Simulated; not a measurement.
# CrF6Mg, PBE +U: a self-consistent calculation at fixed positions

Program: an electronic-structure code (development build), plane waves with its own PAW datasets. The cell is strained, with displaced atoms. It was generated, and needn't be a real material.

## Input

Lengths are in Å, energies in eV and positions fractional. Keys for the starting density, mixing and convergence are left out.

```yaml
crystal:
  lattice:
    - [4.885825, -0.004677, 0.013356]
    - [-2.446963, 4.239421, -0.018832]
    - [0.014194, -2.836796, 4.273731]
  atoms:
    - { symbol: Cr, position: [0.025963, 0.011738, 0.013965] }
    - { symbol: F, position: [0.253551, 0.899951, 0.760454] }
    - { symbol: F, position: [0.866777, 0.10489, 0.762543] }
    - { symbol: F, position: [0.655723, 0.519837, 0.759521] }
    - { symbol: F, position: [0.760311, 0.100099, 0.252281] }
    - { symbol: F, position: [0.157606, 0.910027, 0.257618] }
    - { symbol: F, position: [0.346885, 0.498675, 0.246624] }
    - { symbol: Mg, position: [0.511701, 0.009468, 0.508517] }
kpoints:
  mp_grid: { grid: [5, 5, 4], shift: [0.5, 0.0, 0.0] }
magnetization:
  spin_polarized: true
scf:
  occupations: { method: methfessel_paxton, width: 0.0296 }
hamiltonian:
  pseudopotentials: { kind: paw }
  xc: pbe
  hubbard:
    projectors: all-electron-ortho-atomic
    sites: [{ species: Cr, l: d, u_eff: 1.3 }]
basis:
  ecutwfc: 420
```

## Result

- Free energy: -10156.1914 eV per cell, -1269.5239 eV per atom (its zero depends on the PAW datasets)
- Energy extrapolated to zero smearing: -10156.1914 eV per cell
- Valence electrons: 66
- k-points at the start of the run: 51
- Spin: collinear
- Total spin moment of the cell: about 2.0 μB

Electrons near each atom are the smooth valence density's integral over a sphere (radii in Å: Cr 1.40, F 0.96, Mg 1.40). The spheres may overlap, only waves up to 11 Å⁻¹ are summed, and the values aren't ionic charges. The spin moments are the program's own, from other spheres that don't overlap.

| Atom | Electrons | Spin moment, μB |
|---|---|---|
| Cr 1 | 15.55 | 1.54 |
| F 2 | 6.79 | 0.02 |
| F 3 | 6.77 | 0.01 |
| F 4 | 6.77 | 0.00 |
| F 5 | 6.78 | 0.01 |
| F 6 | 6.79 | 0.02 |
| F 7 | 6.80 | 0.02 |
| Mg 8 | 10.99 | 0.00 |

Eigenvalues of the Hubbard occupation matrices (spin up; spin down):

- Cr 1 3d: 0.30 0.33 0.34 0.96 0.96; 0.16 0.16 0.21 0.29 0.29

Long-wave Fourier components of the smooth valence density, as its integral over the cell times exp(-iG·r), in electrons:

| h k l | d, Å | Re | Im |
|---|---|---|---|
| 0 0 1 | 4.266 | 3.82 | -0.53 |
| 0 1 -1 | 4.029 | 3.58 | 0.39 |
| 1 0 0 | 4.018 | 3.37 | -1.60 |
| 1 -1 0 | 4.013 | 3.77 | -0.13 |
| 1 -1 1 | 3.545 | 24.6 | -1.64 |
| 1 0 -1 | 3.525 | 24.5 | -0.89 |
| 0 1 0 | 3.523 | 24.8 | -0.97 |
| 0 1 -2 | 2.560 | 8.69 | -0.32 |
| 1 0 1 | 2.554 | 8.26 | -2.40 |
| 1 -1 -1 | 2.544 | 8.84 | 0.07 |
| 1 -2 1 | 2.447 | 1.65 | -1.38 |
| 1 1 -1 | 2.443 | 1.65 | -1.47 |
| 2 -1 0 | 2.443 | 1.64 | -0.94 |
| 1 -1 2 | 2.198 | 0.72 | -1.78 |

This state isn't known to be the ground state.
